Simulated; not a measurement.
# B2Na2P3K4, a composed functional: a self-consistent calculation at fixed positions

Program: an electronic-structure code (development build), plane waves with its own PAW datasets. The cell is a crystal's, with a point defect. It was generated, and needn't be a real material.

## Input

Lengths are in Å, energies in eV and positions fractional. Keys for the starting density, mixing and convergence are left out.

```yaml
crystal:
  lattice:
    - [0.054363, 5.053942, -0.006368]
    - [6.202655, -2.458726, 0.007756]
    - [-0.043623, 2.539478, -10.568786]
  atoms:
    - { symbol: B, position: [0.505744, 0.010434, 0.003228] }
    - { symbol: Na, position: [0.301849, 0.463435, 0.86255] }
    - { symbol: Na, position: [0.652714, 0.491917, 0.138431] }
    - { symbol: P, position: [0.509759, 0.312679, 0.355286] }
    - { symbol: P, position: [0.499865, 0.68897, 0.617846] }
    - { symbol: K, position: [0.066112, 0.85619, 0.821283] }
    - { symbol: K, position: [0.979615, 0.133725, 0.179096] }
    - { symbol: B, position: [0.481455, 0.503063, 0.503204] }
    - { symbol: P, position: [0.366883, 0.78951, 0.084491] }
    - { symbol: K, position: [0.235131, 0.785495, 0.400417] }
    - { symbol: K, position: [0.857364, 0.199618, 0.580178] }
kpoints:
  mp_grid: { grid: [4, 3, 2], shift: [0.0, 0.5, 0.0] }
magnetization:
  spin_polarized: false
scf:
  occupations: { method: fermi_dirac }
  lower_state_search: "off"
hamiltonian:
  pseudopotentials: { kind: paw }
  xc: { exchange: { rpw86: 0.44, b88: 0.56 }, correlation: pbe }
basis:
  ecutwfc: 420
```

## Result

- Free energy: -11780.3130 eV per cell, -1070.9375 eV per atom (its zero depends on the PAW datasets)
- Energy extrapolated to zero smearing: -11780.2476 eV per cell
- Valence electrons: 75
- k-points at the start of the run: 14
- Spin: not polarised

Electrons near each atom are the smooth valence density's integral over a sphere (radii in Å: B 1.15, Na 1.40, P 1.39, K 1.40). The spheres may overlap, only waves up to 11 Å⁻¹ are summed, and the values aren't ionic charges.

| Atom | Electrons |
|---|---|
| B 1 | 2.84 |
| Na 2 | 8.22 |
| Na 3 | 8.30 |
| P 4 | 4.51 |
| P 5 | 4.84 |
| K 6 | 7.83 |
| K 7 | 7.85 |
| B 8 | 3.00 |
| P 9 | 4.87 |
| K 10 | 7.84 |
| K 11 | 7.83 |

Long-wave Fourier components of the smooth valence density, as its integral over the cell times exp(-iG·r), in electrons:

| h k l | d, Å | Re | Im |
|---|---|---|---|
| 0 0 1 | 10.566 | 2.01 | -3.87 |
| 0 1 0 | 6.229 | -4.39 | 1.91 |
| 0 1 -1 | 5.383 | 3.19 | 1.72 |
| 0 1 1 | 5.348 | -6.47 | 1.10 |
| 0 0 2 | 5.283 | 0.70 | -2.65 |
| 1 0 0 | 4.605 | -2.82 | -6.76 |
| 1 0 1 | 4.604 | 5.36 | 1.64 |
| 1 -1 1 | 4.544 | 0.46 | -1.41 |
| 1 -1 0 | 4.534 | 2.68 | 4.25 |
| 0 1 -2 | 4.044 | 8.33 | 2.04 |
| 0 1 2 | 4.014 | -9.22 | 0.15 |
| 1 0 -1 | 3.921 | -6.73 | -5.96 |
| 1 0 2 | 3.919 | 14.7 | 1.23 |
| 1 -1 2 | 3.888 | -0.52 | 2.19 |

This state isn't known to be the ground state.
